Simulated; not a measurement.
# Cu5Pr, a composed functional: a self-consistent calculation at fixed positions

Program: an electronic-structure code (development build), plane waves with its own PAW datasets. The cell is a slab in vacuum. It was generated, and needn't be a real material.

## Input

Lengths are in Å, energies in eV and positions fractional. Keys for the starting density, mixing and convergence are left out.

```yaml
crystal:
  lattice:
    - [4.958303, 0.0, 0.0]
    - [2.375012, 4.199687, 0.0]
    - [0.0, 0.0, 19.58620686]
  atoms:
    - { symbol: Cu, position: [0.510007, 0.530773, 0.56602113] }
    - { symbol: Cu, position: [0.706685, 0.66997, 0.44039264] }
    - { symbol: Cu, position: [0.849138, 0.87041, 0.54427701] }
    - { symbol: Cu, position: [0.676518, 0.191253, 0.43397887] }
    - { symbol: Cu, position: [0.176661, 0.678896, 0.43835303] }
    - { symbol: Pr, position: [0.176204, 0.209908, 0.51381254] }
kpoints:
  mp_grid: { grid: [4, 4, 1], shift: [0.5, 0.0, 0.0] }
magnetization:
  spin_polarized: false
scf:
  occupations: { method: fermi_dirac, width: 0.1456 }
  lower_state_search: "off"
hamiltonian:
  pseudopotentials: { kind: paw }
  xc: { exchange: pbe, correlation: pbe }
efield:
  axis: 3
  dipole_correction: true
basis:
  ecutwfc: 420
```

## Result

- Free energy: -40057.0919 eV per cell, -6676.1820 eV per atom (its zero depends on the PAW datasets)
- Energy extrapolated to zero smearing: -40056.6097 eV per cell
- Valence electrons: 108
- k-points at the start of the run: 8
- Spin: not polarised

Electrons near each atom are the smooth valence density's integral over a sphere (radii in Å: Cu 1.40, Pr 1.40). The spheres may overlap, only waves up to 11 Å⁻¹ are summed, and the values aren't ionic charges.

| Atom | Electrons |
|---|---|
| Cu 1 | 18.24 |
| Cu 2 | 18.68 |
| Cu 3 | 18.54 |
| Cu 4 | 18.62 |
| Cu 5 | 18.65 |
| Pr 6 | 10.51 |

Long-wave Fourier components of the smooth valence density, as its integral over the cell times exp(-iG·r), in electrons:

| h k l | d, Å | Re | Im |
|---|---|---|---|
| 0 0 1 | 19.586 | -100 | -7.75 |
| 0 0 2 | 9.793 | 78.9 | 13.7 |
| 0 0 3 | 6.529 | -48.4 | -16.5 |
| 0 0 4 | 4.897 | 14.9 | 15.6 |
| 1 0 0 | 4.316 | -7.58 | 23.0 |
| 1 1 0 | 4.223 | 16.1 | 20.3 |
| 1 0 1 | 4.215 | 8.85 | -23.0 |
| 1 0 -1 | 4.215 | 3.55 | -19.3 |
| 0 1 0 | 4.200 | -11.9 | 21.1 |
| 1 1 1 | 4.128 | -10.8 | -17.7 |
| 1 1 -1 | 4.128 | -17.2 | -19.9 |
| 0 1 1 | 4.106 | 11.2 | -19.6 |
| 0 1 -1 | 4.106 | 9.68 | -19.6 |
| 1 0 2 | 3.949 | -6.97 | 19.0 |

This state isn't known to be the ground state.
